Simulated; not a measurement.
# RbSnAg2S4, PBE: a self-consistent calculation at fixed positions

Program: an electronic-structure code (development build), plane waves with its own PAW datasets. The cell is a known structure type with other elements put in, at an estimated volume. It was generated, and needn't be a real material.

## Input

Lengths are in Å, energies in eV and positions fractional. Keys for the starting density, mixing and convergence are left out.

```yaml
crystal:
  lattice:
    - [-3.570062, 4.065973, 3.43331]
    - [3.570062, -4.065973, 3.43331]
    - [3.570062, 4.065973, -3.43331]
  atoms:
    - { symbol: Rb, position: [0.0, 0.0, 0.0] }
    - { symbol: Sn, position: [0.5, 0.0, 0.5] }
    - { symbol: Ag, position: [0.2041, 0.5, 0.7041] }
    - { symbol: Ag, position: [0.7959, 0.5, 0.2959] }
    - { symbol: S, position: [0.5335, 0.3959, 0.5262] }
    - { symbol: S, position: [0.8697, 0.0073, 0.4738] }
    - { symbol: S, position: [0.4665, 0.9927, 0.8624] }
    - { symbol: S, position: [0.1303, 0.6041, 0.1376] }
kpoints:
  mp_grid: { grid: [4, 4, 4], shift: [0.0, 0.0, 0.0] }
magnetization:
  spin_polarized: false
scf:
  occupations: { method: fermi_dirac }
  lower_state_search: "off"
hamiltonian:
  pseudopotentials: { kind: paw }
  xc: pbe
basis:
  ecutwfc: 420
```

## Result

- Free energy: -28084.2372 eV per cell, -3510.5296 eV per atom (its zero depends on the PAW datasets)
- Energy extrapolated to zero smearing: -28084.1842 eV per cell
- Valence electrons: 85
- k-points at the start of the run: 18
- Spin: not polarised

Electrons near each atom are the smooth valence density's integral over a sphere (radii in Å: Rb 1.40, Sn 1.40, Ag 1.40, S 1.32). The spheres may overlap, only waves up to 11 Å⁻¹ are summed, and the values aren't ionic charges.

| Atom | Electrons |
|---|---|
| Rb 1 | 7.49 |
| Sn 2 | 12.43 |
| Ag 3 | 17.95 |
| Ag 4 | 17.95 |
| S 5 | 5.32 |
| S 6 | 5.32 |
| S 7 | 5.32 |
| S 8 | 5.32 |

Long-wave Fourier components of the smooth valence density, as its integral over the cell times exp(-iG·r), in electrons:

| h k l | d, Å | Re | Im |
|---|---|---|---|
| 0 0 1 | 5.365 | -17.0 | 0.00 |
| 1 -1 0 | 5.365 | -17.0 | 0.00 |
| 0 1 -1 | 5.246 | 2.10 | 0.00 |
| 1 0 0 | 5.246 | 2.10 | 0.00 |
| 0 1 0 | 4.949 | -12.8 | 0.00 |
| 1 0 -1 | 4.949 | -12.8 | 0.00 |
| 1 -1 1 | 4.066 | -17.3 | 0.00 |
| 1 -1 -1 | 3.570 | 32.0 | 0.00 |
| 1 1 -1 | 3.433 | 30.7 | 0.00 |
| 0 1 -2 | 3.142 | 34.0 | -8.76 |
| 1 0 1 | 3.142 | 34.0 | -8.76 |
| 1 -2 1 | 3.142 | 34.0 | -8.76 |
| 2 -1 0 | 3.142 | 34.0 | 8.76 |
| 0 1 1 | 2.951 | 4.33 | 5.59 |

This state isn't known to be the ground state.
